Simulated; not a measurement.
# CH4, PBE: a self-consistent calculation at fixed positions

Program: an electronic-structure code (development build), plane waves with its own PAW datasets. The system is an isolated atom, molecule or cluster in a periodic box.

## Input

Lengths are in Å, energies in eV and positions fractional. Keys for the starting density, mixing and convergence are left out.

```yaml
crystal:
  lattice:
    - [10.992575, 0.0, 0.0]
    - [0.0, 10.984178, 0.0]
    - [0.0, 0.0, 10.876272]
  atoms:
    - { symbol: C, position: [0.503786965, 0.477552412, 0.462201071] }
    - { symbol: H, position: [0.51636752, 0.575470886, 0.436835625] }
    - { symbol: H, position: [0.484581142, 0.494837118, 0.571259032] }
    - { symbol: H, position: [0.575795185, 0.424529114, 0.440876523] }
    - { symbol: H, position: [0.424204815, 0.450050988, 0.428740968] }
kpoints:
  mp_grid: { grid: [1, 1, 1], shift: [0.0, 0.0, 0.0] }
magnetization:
  spin_polarized: false
scf:
  occupations: { method: gaussian, width: 0.0259 }
  lower_state_search: "off"
hamiltonian:
  pseudopotentials: { kind: paw }
  xc: pbe
basis:
  ecutwfc: 420
```

## Result

- Free energy: -315.0702 eV per cell, -63.0140 eV per atom (its zero depends on the PAW datasets)
- Energy extrapolated to zero smearing: -315.0702 eV per cell
- Valence electrons: 8
- k-points at the start of the run: 1
- Spin: not polarised

Electrons near each atom are the smooth valence density's integral over a sphere (radii in Å: C 1.06, H 0.66). The spheres may overlap, only waves up to 11 Å⁻¹ are summed, and the values aren't ionic charges.

| Atom | Electrons |
|---|---|
| C 1 | 4.64 |
| H 2 | 0.84 |
| H 3 | 0.74 |
| H 4 | 0.97 |
| H 5 | 1.00 |

Long-wave Fourier components of the smooth valence density, as its integral over the cell times exp(-iG·r), in electrons:

| h k l | d, Å | Re | Im |
|---|---|---|---|
| 1 0 0 | 10.993 | -7.50 | 0.10 |
| 0 1 0 | 10.984 | -7.43 | -0.87 |
| 0 0 1 | 10.876 | -7.27 | -1.62 |
| 1 1 0 | 7.770 | 6.99 | 0.71 |
| 1 -1 0 | 7.770 | 6.94 | -0.84 |
| 1 0 1 | 7.731 | 6.88 | 1.38 |
| 1 0 -1 | 7.731 | 6.77 | -1.60 |
| 0 1 1 | 7.729 | 6.55 | 2.27 |
| 0 1 -1 | 7.729 | 6.96 | -0.66 |
| 1 1 1 | 6.322 | -6.24 | -1.99 |
| 1 1 -1 | 6.322 | -6.50 | 0.71 |
| 1 -1 1 | 6.322 | -6.54 | -0.56 |
| 1 -1 -1 | 6.322 | -6.10 | 2.14 |
| 2 0 0 | 5.496 | 6.19 | -0.18 |

This state isn't known to be the ground state.
